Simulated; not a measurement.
# O, PBE: a self-consistent calculation at fixed positions

Program: an electronic-structure code (development build), plane waves with its own PAW datasets. The system is an isolated atom, molecule or cluster in a periodic box.

## Input

Lengths are in Å, energies in eV and positions fractional. Keys for the starting density, mixing and convergence are left out.

```yaml
crystal:
  lattice:
    - [7.132883, 0.0, 0.0]
    - [0.0, 9.140746, 0.0]
    - [0.0, 0.0, 7.990194]
  atoms:
    - { symbol: O, position: [0.871121, 0.688065, 0.833183] }
kpoints:
  mp_grid: { grid: [1, 1, 1], shift: [0.0, 0.0, 0.0] }
magnetization:
  spin_polarized: false
scf:
  occupations: { method: fermi_dirac }
  lower_state_search: "off"
hamiltonian:
  pseudopotentials: { kind: paw }
  xc: pbe
basis:
  ecutwfc: 420
```

## Result

- Free energy: -560.3384 eV per cell, -560.3384 eV per atom (its zero depends on the PAW datasets)
- Energy extrapolated to zero smearing: -560.1475 eV per cell
- Valence electrons: 6
- k-points at the start of the run: 1
- Spin: not polarised

Electrons near each atom are the smooth valence density's integral over a sphere (radii in Å: O 0.95). The spheres may overlap, only waves up to 11 Å⁻¹ are summed, and the values aren't ionic charges.

| Atom | Electrons |
|---|---|
| O 1 | 5.00 |

Long-wave Fourier components of the smooth valence density, as its integral over the cell times exp(-iG·r), in electrons:

| h k l | d, Å | Re | Im |
|---|---|---|---|
| 0 1 0 | 9.141 | -2.18 | 5.32 |
| 0 0 1 | 7.990 | 2.83 | 4.92 |
| 1 0 0 | 7.133 | 3.86 | 4.05 |
| 0 1 1 | 6.016 | -5.40 | 0.72 |
| 0 1 -1 | 6.016 | 3.33 | 4.31 |
| 1 1 0 | 5.623 | -5.01 | 1.95 |
| 1 -1 0 | 5.623 | 2.19 | -4.90 |
| 1 0 1 | 5.321 | -1.50 | 5.09 |
| 1 0 -1 | 5.321 | 5.16 | -1.25 |
| 1 1 1 | 4.599 | -3.98 | -3.19 |
| 1 1 -1 | 4.599 | -0.77 | 5.04 |
| 1 -1 1 | 4.599 | 5.07 | -0.52 |
| 1 -1 -1 | 4.599 | -2.99 | -4.13 |
| 0 2 0 | 4.570 | -3.62 | -3.57 |

This state isn't known to be the ground state.
